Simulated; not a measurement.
# MnNaO2, r2SCAN: a self-consistent calculation at fixed positions

Program: an electronic-structure code (development build), plane waves with its own PAW datasets. The cell is a known structure type with other elements put in, at an estimated volume. It was generated, and needn't be a real material.

## Input

Lengths are in Å, energies in eV and positions fractional. Keys for the starting density, mixing and convergence are left out.

```yaml
crystal:
  lattice:
    - [1.51147896, 2.61795706, 0.0]
    - [-1.51147896, 2.61795706, 0.0]
    - [0.0, -1.74530203, 5.50593174]
  atoms:
    - { symbol: Mn, position: [0.5, 0.5, 0.5] }
    - { symbol: Na, position: [0.0, 0.0, 0.0] }
    - { symbol: O, position: [0.235, 0.235, 0.705] }
    - { symbol: O, position: [0.765, 0.765, 0.295] }
kpoints:
  mp_grid: { grid: [7, 7, 3], shift: [0.0, 0.0, 0.0] }
magnetization:
  spin_polarized: false
scf:
  occupations: { method: fermi_dirac }
  lower_state_search: "off"
hamiltonian:
  pseudopotentials: { kind: paw }
  xc: r2scan
basis:
  ecutwfc: 500
```

## Result

- Free energy: -6530.4041 eV per cell, -1632.6010 eV per atom (its zero depends on the PAW datasets)
- Energy extrapolated to zero smearing: -6530.2969 eV per cell
- Valence electrons: 36
- k-points at the start of the run: 44
- Spin: not polarised

Electrons near each atom are the smooth valence density's integral over a sphere (radii in Å: Mn 1.40, Na 1.40, O 0.95). The spheres may overlap, only waves up to 11 Å⁻¹ are summed, and the values aren't ionic charges.

| Atom | Electrons |
|---|---|
| Mn 1 | 14.68 |
| Na 2 | 8.47 |
| O 3 | 5.66 |
| O 4 | 5.66 |

Long-wave Fourier components of the smooth valence density, as the integral over the cell of the density times exp(-iG·r), in electrons:

| h k l | d, Å | Re | Im |
|---|---|---|---|
| 0 0 1 | 5.506 | -8.24 | 0.00 |
| 0 0 2 | 2.753 | 8.93 | 0.00 |
| 0 1 0 | 2.586 | -2.33 | 0.00 |
| 1 1 -1 | 2.586 | -2.33 | 0.00 |
| 1 0 0 | 2.586 | -2.33 | 0.00 |
| 0 1 -1 | 2.496 | 7.58 | 0.00 |
| 1 0 -1 | 2.496 | 7.58 | 0.00 |
| 1 1 0 | 2.496 | 7.58 | 0.00 |
| 0 1 1 | 2.211 | 20.3 | 0.00 |
| 1 1 -2 | 2.211 | 20.3 | 0.00 |
| 1 0 1 | 2.211 | 20.3 | 0.00 |
| 0 1 -2 | 2.052 | 0.52 | 0.00 |
| 1 1 1 | 2.052 | 0.52 | 0.00 |
| 1 0 -2 | 2.052 | 0.52 | 0.00 |

This state isn't known to be the ground state. Spin polarisation was switched off, and a magnetic state may lie much lower.
